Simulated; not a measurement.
# HoPb, r2SCAN +U: a self-consistent calculation at fixed positions

Program: an electronic-structure code (development build), plane waves with its own PAW datasets. The cell is a known structure type with other elements put in, then strained and with its atoms displaced. It was generated, and needn't be a real material.

## Input

Lengths are in Å, energies in eV and positions fractional. Keys for the starting density, mixing and convergence are left out.

```yaml
crystal:
  lattice:
    - [-0.055402, 3.135442, 3.105]
    - [3.214092, -0.038451, 3.08805]
    - [3.22183, 3.126229, -0.046189]
  atoms:
    - { symbol: Ho, position: [0.048942, 0.979137, 0.007389] }
    - { symbol: Pb, position: [0.605563, 0.427683, 0.409086] }
kpoints:
  mp_grid: { grid: [5, 5, 5], shift: [0.0, 0.5, 0.0] }
magnetization:
  spin_polarized: false
scf:
  occupations: { method: fermi_dirac }
hamiltonian:
  pseudopotentials: { kind: paw }
  xc: r2scan
  hubbard:
    projectors: all-electron-ortho-atomic
    sites: [{ species: Ho, l: f, u_eff: 5.41 }]
basis:
  ecutwfc: 500
```

## Result

- Free energy: -23247.6517 eV per cell, -11623.8259 eV per atom (its zero depends on the PAW datasets)
- Energy extrapolated to zero smearing: -23247.5848 eV per cell
- Valence electrons: 35
- k-points at the start of the run: 63
- Spin: not polarised

Electrons near each atom are the smooth valence density's integral over a sphere (radii in Å: Ho 1.40, Pb 1.40). The spheres may overlap, only waves up to 11 Å⁻¹ are summed, and the values aren't ionic charges.

| Atom | Electrons |
|---|---|
| Ho 1 | 18.80 |
| Pb 2 | 12.26 |

Eigenvalues of the Hubbard occupation matrices (for one spin):

- Ho 1 4f: 0.01 0.15 1.00 1.00 1.00 1.00 1.00

Long-wave Fourier components of the smooth valence density, as its integral over the cell times exp(-iG·r), in electrons:

| h k l | d, Å | Re | Im |
|---|---|---|---|
| 1 0 0 | 3.691 | 7.32 | 1.01 |
| 0 0 1 | 3.678 | 7.52 | -5.64 |
| 0 1 0 | 3.666 | 6.89 | -2.00 |
| 1 1 1 | 3.607 | 6.28 | -6.51 |
| 0 1 1 | 3.245 | 18.2 | 8.15 |
| 1 0 1 | 3.150 | 20.8 | -5.52 |
| 1 1 0 | 3.119 | 21.1 | -4.02 |
| 1 -1 0 | 2.277 | 12.0 | -9.24 |
| 1 0 -1 | 2.271 | 12.1 | -7.66 |
| 1 1 2 | 2.243 | 13.3 | 1.29 |
| 0 1 -1 | 2.227 | 15.4 | 1.29 |
| 1 2 1 | 2.227 | 14.0 | 2.70 |
| 2 1 1 | 2.206 | 13.8 | -6.77 |
| 1 -1 -1 | 1.962 | 8.96 | 0.49 |

This state isn't known to be the ground state.
